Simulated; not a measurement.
# NiOs2Cl2, a composed functional: a self-consistent calculation at fixed positions

Program: an electronic-structure code (development build), plane waves with its own PAW datasets. The cell is a known structure type with other elements put in, at an estimated volume. It was generated, and needn't be a real material.

## Input

Lengths are in Å, energies in eV and positions fractional. Keys for the starting density, mixing and convergence are left out.

```yaml
crystal:
  lattice:
    - [4.03127, 4.085866, 0.0]
    - [4.03127, -4.085866, 0.0]
    - [0.0, 0.0, -3.903387]
  atoms:
    - { symbol: Ni, position: [0.0, 0.0, 0.0], spin: 2.0 }
    - { symbol: Os, position: [0.25, 0.75, 0.0], spin: 2.0 }
    - { symbol: Os, position: [0.75, 0.25, 0.0], spin: -2.0 }
    - { symbol: Cl, position: [0.226, 0.226, 0.5] }
    - { symbol: Cl, position: [0.774, 0.774, 0.5] }
kpoints:
  mp_grid: { grid: [3, 3, 5], shift: [0, 0, 0] }
magnetization:
  spin_polarized: true
scf:
  occupations: { method: fermi_dirac }
hamiltonian:
  pseudopotentials: { kind: paw }
  xc:
    exchange: pbe
    correlation: pbe
    exx: { coeff: 0.156, omega: 0.102 }
basis:
  ecutwfc: 420
```

## Result

- Free energy: -30756.3682 eV per cell, -6151.2736 eV per atom (its zero depends on the PAW datasets)
- Energy extrapolated to zero smearing: -30756.3475 eV per cell
- Valence electrons: 64
- k-points at the start of the run: 12
- Spin: collinear
- Total spin moment of the cell: about 0.0 μB

Electrons near each atom are the smooth valence density's integral over a sphere (radii in Å: Ni 1.38, Os 1.40, Cl 1.28). The spheres may overlap, only waves up to 11 Å⁻¹ are summed, and the values aren't ionic charges. The spin moments are the program's own, from other spheres that don't overlap.

| Atom | Electrons | Spin moment, μB |
|---|---|---|
| Ni 1 | 18.56 | 0.00 |
| Os 2 | 14.51 | 1.88 |
| Os 3 | 14.51 | -1.88 |
| Cl 4 | 6.10 | 0.00 |
| Cl 5 | 6.10 | 0.00 |

Long-wave Fourier components of the smooth valence density, as its integral over the cell times exp(-iG·r), in electrons:

| h k l | d, Å | Re | Im |
|---|---|---|---|
| 0 1 0 | 5.739 | 18.3 | 0.00 |
| 1 0 0 | 5.739 | 18.3 | 0.00 |
| 1 -1 0 | 4.086 | 1.89 | 0.00 |
| 1 1 0 | 4.031 | 28.8 | 0.00 |
| 0 0 1 | 3.903 | 27.9 | 0.00 |
| 0 1 1 | 3.228 | 13.0 | 0.00 |
| 0 1 -1 | 3.228 | 13.0 | 0.00 |
| 1 0 1 | 3.228 | 13.0 | 0.00 |
| 1 0 -1 | 3.228 | 13.0 | 0.00 |
| 0 2 0 | 2.870 | -10.3 | 0.00 |
| 2 0 0 | 2.870 | -10.3 | 0.00 |
| 1 -1 1 | 2.822 | -10.1 | 0.00 |
| 1 -1 -1 | 2.822 | -10.1 | 0.00 |
| 1 1 1 | 2.804 | 35.9 | 0.00 |

This state isn't known to be the ground state.
